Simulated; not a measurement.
# V2Si2Hf, a composed functional: a self-consistent calculation at fixed positions

Program: an electronic-structure code (development build), plane waves with its own PAW datasets. The cell is a known structure type with other elements put in, at an estimated volume. It was generated, and needn't be a real material.

## Input

Lengths are in Å, energies in eV and positions fractional. Keys for the starting density, mixing and convergence are left out.

```yaml
crystal:
  lattice:
    - [0.0, 3.87491574, 0.0]
    - [3.87491574, 0.0, 0.0]
    - [1.93745736, 1.93745736, -4.99905568]
  atoms:
    - { symbol: V, position: [0.75, 0.25, 0.5] }
    - { symbol: V, position: [0.25, 0.75, 0.5] }
    - { symbol: Si, position: [0.375, 0.375, 0.25] }
    - { symbol: Si, position: [0.625, 0.625, 0.75] }
    - { symbol: Hf, position: [0.0, 0.0, 0.0] }
kpoints:
  mp_grid: { grid: [5, 5, 4], shift: [0.5, 0.5, 0.5] }
magnetization:
  spin_polarized: false
scf:
  occupations: { method: fermi_dirac }
  lower_state_search: "off"
hamiltonian:
  pseudopotentials: { kind: paw }
  xc: { exchange: { rpbe: 0.57, b88: 0.43 }, correlation: pbe }
basis:
  ecutwfc: 420
```

## Result

- Free energy: -22857.7162 eV per cell, -4571.5432 eV per atom (its zero depends on the PAW datasets)
- Energy extrapolated to zero smearing: -22857.6710 eV per cell
- Valence electrons: 60
- k-points at the start of the run: 30
- Spin: not polarised

Electrons near each atom are the smooth valence density's integral over a sphere (radii in Å: V 1.40, Si 1.40, Hf 1.40). The spheres may overlap, only waves up to 11 Å⁻¹ are summed, and the values aren't ionic charges.

| Atom | Electrons |
|---|---|
| V 1 | 12.81 |
| V 2 | 12.81 |
| Si 3 | 4.07 |
| Si 4 | 4.07 |
| Hf 5 | 23.80 |

Long-wave Fourier components of the smooth valence density, as its integral over the cell times exp(-iG·r), in electrons:

| h k l | d, Å | Re | Im |
|---|---|---|---|
| 0 0 1 | 4.999 | 0.10 | 0.00 |
| 0 1 0 | 3.613 | 16.9 | 0.00 |
| 1 0 0 | 3.613 | 16.9 | 0.00 |
| 0 1 1 | 3.613 | 16.9 | 0.00 |
| 1 0 1 | 3.613 | 16.9 | 0.00 |
| 1 1 1 | 2.740 | 2.32 | 0.00 |
| 1 -1 0 | 2.740 | 2.32 | 0.00 |
| 0 1 2 | 2.527 | 16.1 | 0.00 |
| 0 1 -1 | 2.527 | 16.1 | 0.00 |
| 1 0 2 | 2.527 | 16.1 | 0.00 |
| 1 0 -1 | 2.527 | 16.1 | 0.00 |
| 0 0 2 | 2.499 | 28.2 | 0.00 |
| 1 -1 1 | 2.403 | 28.3 | 0.00 |
| 1 -1 -1 | 2.403 | 28.3 | 0.00 |

This state isn't known to be the ground state.
